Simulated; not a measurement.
# O, PBE: a self-consistent calculation at fixed positions

Program: an electronic-structure code (development build), plane waves with its own PAW datasets. The system is an isolated atom, molecule or cluster in a periodic box.

## Input

Lengths are in Å, energies in eV and positions fractional. Keys for the starting density, mixing and convergence are left out.

```yaml
crystal:
  lattice:
    - [9.050743, 0.0, 0.0]
    - [0.0, 5.476861, 0.0]
    - [0.0, 0.0, 9.202901]
  atoms:
    - { symbol: O, position: [0.63893, 0.06962, 0.59868] }
kpoints:
  mp_grid: { grid: [1, 1, 1], shift: [0.0, 0.0, 0.0] }
magnetization:
  spin_polarized: false
scf:
  occupations: { method: fermi_dirac }
  lower_state_search: "off"
hamiltonian:
  pseudopotentials: { kind: paw }
  xc: pbe
basis:
  ecutwfc: 420
```

## Result

- Free energy: -560.3298 eV per cell, -560.3298 eV per atom (its zero depends on the PAW datasets)
- Energy extrapolated to zero smearing: -560.1388 eV per cell
- Valence electrons: 6
- k-points at the start of the run: 1
- Spin: not polarised

Electrons near each atom are the smooth valence density's integral over a sphere (radii in Å: O 0.95). The spheres may overlap, only waves up to 11 Å⁻¹ are summed, and the values aren't ionic charges.

| Atom | Electrons |
|---|---|
| O 1 | 5.00 |

Long-wave Fourier components of the smooth valence density, as its integral over the cell times exp(-iG·r), in electrons:

| h k l | d, Å | Re | Im |
|---|---|---|---|
| 0 0 1 | 9.203 | -4.68 | 3.34 |
| 1 0 0 | 9.051 | -3.69 | 4.40 |
| 1 0 1 | 6.453 | 0.43 | -5.50 |
| 1 0 -1 | 6.453 | 5.34 | -1.38 |
| 0 1 0 | 5.477 | 4.84 | -2.26 |
| 0 1 1 | 4.707 | -2.52 | 4.47 |
| 0 1 -1 | 4.707 | -5.05 | -0.93 |
| 1 1 0 | 4.686 | -1.32 | 4.96 |
| 1 -1 0 | 4.686 | -4.65 | 2.17 |
| 0 0 2 | 4.601 | 1.66 | -4.82 |
| 2 0 0 | 4.525 | -0.88 | -4.99 |
| 1 1 1 | 4.176 | -1.74 | -4.62 |
| 1 1 -1 | 4.176 | 3.81 | -3.14 |
| 1 -1 1 | 4.176 | 2.43 | -4.29 |

This state isn't known to be the ground state.
